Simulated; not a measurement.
# Au2Sc2P2Se8S, PBE: a self-consistent calculation at fixed positions

Program: an electronic-structure code (development build), plane waves with its own PAW datasets. The cell is a crystal's, with a point defect. It was generated, and needn't be a real material.

## Input

Lengths are in Å, energies in eV and positions fractional. Keys for the starting density, mixing and convergence are left out.

```yaml
crystal:
  lattice:
    - [-10.732942, -0.005843, -0.004399]
    - [-0.001529, -5.187426, 3.231109]
    - [0.004234, 5.190595, 3.236194]
  atoms:
    - { symbol: Au, position: [0.498964, 0.569737, 0.584372] }
    - { symbol: Au, position: [0.988126, 0.598957, 0.605523] }
    - { symbol: Sc, position: [0.5011, 0.077498, 0.115997] }
    - { symbol: Sc, position: [0.984933, 0.126614, 0.126522] }
    - { symbol: P, position: [0.251813, 0.414342, 0.836577] }
    - { symbol: P, position: [0.741975, 0.853876, 0.412325] }
    - { symbol: Se, position: [0.756692, 0.911285, 0.781065] }
    - { symbol: Se, position: [0.248926, 0.765899, 0.928366] }
    - { symbol: Se, position: [0.245927, 0.383182, 0.183788] }
    - { symbol: Se, position: [0.75362, 0.208206, 0.45618] }
    - { symbol: Se, position: [0.575441, 0.650907, 0.187377] }
    - { symbol: Se, position: [0.421177, 0.199241, 0.654046] }
    - { symbol: Se, position: [0.916793, 0.666048, 0.218612] }
    - { symbol: Se, position: [0.096822, 0.209548, 0.669705] }
    - { symbol: S, position: [0.701173, 0.375935, 0.930132] }
kpoints:
  mp_grid: { grid: [2, 4, 4], shift: [0.0, 0.0, 0.0] }
magnetization:
  spin_polarized: false
scf:
  occupations: { method: fermi_dirac }
  lower_state_search: "off"
hamiltonian:
  pseudopotentials: { kind: paw }
  xc: pbe
basis:
  ecutwfc: 420
```

## Result

- Free energy: -76736.2833 eV per cell, -5115.7522 eV per atom (its zero depends on the PAW datasets)
- Energy extrapolated to zero smearing: -76736.1650 eV per cell
- Valence electrons: 204
- k-points at the start of the run: 20
- Spin: not polarised

Electrons near each atom are the smooth valence density's integral over a sphere (radii in Å: Au 1.40, Sc 1.40, P 1.39, Se 1.40, S 1.32). The spheres may overlap, only waves up to 11 Å⁻¹ are summed, and the values aren't ionic charges.

| Atom | Electrons |
|---|---|
| Au 1 | 17.73 |
| Au 2 | 17.70 |
| Sc 3 | 9.18 |
| Sc 4 | 9.18 |
| P 5 | 5.70 |
| P 6 | 5.36 |
| Se 7 | 15.15 |
| Se 8 | 15.28 |
| Se 9 | 15.03 |
| Se 10 | 15.21 |
| Se 11 | 15.20 |
| Se 12 | 15.06 |
| Se 13 | 15.02 |
| Se 14 | 15.19 |
| S 15 | 5.33 |

Long-wave Fourier components of the smooth valence density, as its integral over the cell times exp(-iG·r), in electrons:

| h k l | d, Å | Re | Im |
|---|---|---|---|
| 1 0 0 | 10.733 | -1.83 | 6.15 |
| 0 0 1 | 5.491 | -10.2 | 9.69 |
| 0 1 0 | 5.486 | -19.0 | -1.24 |
| 2 0 0 | 5.367 | 10.4 | 1.47 |
| 0 1 -1 | 5.189 | 6.49 | 5.11 |
| 1 0 -1 | 4.891 | -12.1 | -18.4 |
| 1 0 1 | 4.886 | 9.74 | -17.4 |
| 1 -1 0 | 4.885 | 16.6 | 12.3 |
| 1 1 0 | 4.885 | -14.2 | 16.4 |
| 1 1 -1 | 4.674 | 9.41 | -6.96 |
| 1 -1 1 | 4.670 | -2.76 | 1.66 |
| 2 0 -1 | 3.841 | -24.7 | -2.61 |
| 2 -1 0 | 3.837 | -15.1 | -6.05 |
| 2 1 0 | 3.836 | -23.9 | 11.2 |

This state isn't known to be the ground state.
